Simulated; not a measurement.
# Sr3As3Na3, PBE: a self-consistent calculation at fixed positions

Program: an electronic-structure code (development build), plane waves with its own PAW datasets. The cell is a crystal's, with a point defect. It was generated, and needn't be a real material.

## Input

Lengths are in Å, energies in eV and positions fractional. Keys for the starting density, mixing and convergence are left out.

```yaml
crystal:
  lattice:
    - [3.953648, 6.848585, 0.00148]
    - [-3.956494, 6.850228, 0.000835]
    - [0.000378, 0.000783, 4.634375]
  atoms:
    - { symbol: Sr, position: [0.607849, 0.383261, 0.490458] }
    - { symbol: Sr, position: [0.405324, 0.010903, 0.51946] }
    - { symbol: Sr, position: [0.017437, 0.567552, 0.481394] }
    - { symbol: As, position: [0.021038, 0.985478, 0.513618] }
    - { symbol: As, position: [0.335365, 0.341583, 0.037426] }
    - { symbol: Na, position: [0.651725, 0.658786, 0.033277] }
    - { symbol: Na, position: [0.243703, 0.779159, 0.00991] }
    - { symbol: Na, position: [0.763322, 0.99777, 0.005239] }
    - { symbol: As, position: [0.000734, 0.267304, 0.002605] }
kpoints:
  mp_grid: { grid: [3, 3, 4], shift: [0.0, 0.0, 0.5] }
magnetization:
  spin_polarized: false
scf:
  occupations: { method: fermi_dirac }
  lower_state_search: "off"
hamiltonian:
  pseudopotentials: { kind: paw }
  xc: pbe
basis:
  ecutwfc: 420
```

## Result

- Free energy: -29663.5888 eV per cell, -3295.9543 eV per atom (its zero depends on the PAW datasets)
- Energy extrapolated to zero smearing: -29663.4909 eV per cell
- Valence electrons: 102
- k-points at the start of the run: 18
- Spin: not polarised

Electrons near each atom are the smooth valence density's integral over a sphere (radii in Å: Sr 1.40, As 1.40, Na 1.40). The spheres may overlap, only waves up to 11 Å⁻¹ are summed, and the values aren't ionic charges.

| Atom | Electrons |
|---|---|
| Sr 1 | 8.04 |
| Sr 2 | 8.03 |
| Sr 3 | 8.03 |
| As 4 | 13.92 |
| As 5 | 13.98 |
| Na 6 | 8.45 |
| Na 7 | 8.37 |
| Na 8 | 8.34 |
| As 9 | 13.80 |

Long-wave Fourier components of the smooth valence density, as the integral over the cell of the density times exp(-iG·r), in electrons:

| h k l | d, Å | Re | Im |
|---|---|---|---|
| 0 1 0 | 6.851 | 4.61 | -11.5 |
| 1 1 0 | 6.849 | 5.87 | -1.97 |
| 1 0 0 | 6.849 | 11.6 | -7.40 |
| 0 0 1 | 4.634 | 14.8 | -4.78 |
| 1 2 0 | 3.955 | 15.9 | 5.61 |
| 1 -1 0 | 3.955 | 13.5 | 3.91 |
| 2 1 0 | 3.954 | 14.1 | -6.52 |
| 1 1 1 | 3.839 | -6.83 | 0.32 |
| 1 0 1 | 3.839 | -6.04 | -0.21 |
| 0 1 1 | 3.839 | -11.1 | -2.41 |
| 0 1 -1 | 3.839 | -9.61 | -11.6 |
| 1 1 -1 | 3.838 | -10.4 | -3.54 |
| 1 0 -1 | 3.838 | -4.73 | -4.29 |
| 0 2 0 | 3.426 | 2.54 | 11.3 |

This state isn't known to be the ground state.
